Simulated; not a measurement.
# B2Ru3Er, a composed functional: a self-consistent calculation at fixed positions

Program: an electronic-structure code (development build), plane waves with its own PAW datasets. The cell matches entry 1510672 of the Crystallography Open Database, at 1.009 times its volume per atom.

## Input

Lengths are in Å, energies in eV and positions fractional. Keys for the starting density, mixing and convergence are left out.

```yaml
crystal:
  lattice:
    - [2.741696, 4.748755, 0.0]
    - [-2.741696, 4.748755, 0.0]
    - [0.0, 0.0, 3.026046]
  atoms:
    - { symbol: B, position: [0.3333, 0.3334, 0.0] }
    - { symbol: B, position: [0.6666, 0.6667, 0.0] }
    - { symbol: Ru, position: [0.5, 0.5, 0.5] }
    - { symbol: Ru, position: [0.5, 0.0, 0.5] }
    - { symbol: Ru, position: [0.0, 0.5, 0.5] }
    - { symbol: Er, position: [0.0, 0.0, 0.0] }
kpoints:
  mp_grid: { grid: [2, 2, 4], shift: [0, 0, 0] }
magnetization:
  spin_polarized: false
scf:
  occupations: { method: cold, width: 0.1592 }
hamiltonian:
  pseudopotentials: { kind: paw }
  xc:
    exchange: pbe
    correlation: pbe
    exx: { coeff: 0.373, omega: 0.265 }
basis:
  ecutwfc: 420
```

## Result

The hybrid ran on the mesh above. Its free energy and density were then corrected to a 4×4×6 mesh, by adding the change that a PBE run showed between the two meshes.

- Free energy: -30041.8804 eV per cell, -5006.9801 eV per atom (its zero depends on the PAW datasets)
- Valence electrons: 76
- Spin: not polarised

Electrons near each atom are the smooth valence density's integral over a sphere (radii in Å: B 1.15, Ru 1.40, Er 1.40). The spheres may overlap, only waves up to 11 Å⁻¹ are summed, and the values aren't ionic charges.

| Atom | Electrons |
|---|---|
| B 1 | 3.13 |
| B 2 | 3.13 |
| Ru 3 | 15.55 |
| Ru 4 | 15.54 |
| Ru 5 | 15.53 |
| Er 6 | 20.09 |

Long-wave Fourier components of the smooth valence density, as its integral over the cell times exp(-iG·r), in electrons:

| h k l | d, Å | Re | Im |
|---|---|---|---|
| 0 1 0 | 4.749 | 3.08 | 0.00 |
| 1 0 0 | 4.749 | 3.07 | 0.00 |
| 1 1 0 | 4.749 | 3.09 | 0.00 |
| 0 0 1 | 3.026 | -11.8 | 0.00 |
| 1 -1 0 | 2.742 | 7.02 | 0.00 |
| 1 2 0 | 2.742 | 7.00 | 0.00 |
| 2 1 0 | 2.742 | 7.00 | 0.00 |
| 0 1 1 | 2.552 | 20.2 | 0.00 |
| 0 1 -1 | 2.552 | 20.1 | 0.00 |
| 1 0 1 | 2.552 | 20.2 | 0.00 |
| 1 0 -1 | 2.552 | 20.2 | 0.00 |
| 1 1 1 | 2.552 | 20.1 | 0.00 |
| 1 1 -1 | 2.552 | 20.1 | 0.00 |
| 0 2 0 | 2.374 | 33.5 | 0.00 |

A later search on this cell and these settings reached a lower state, so the state above isn't the ground state.
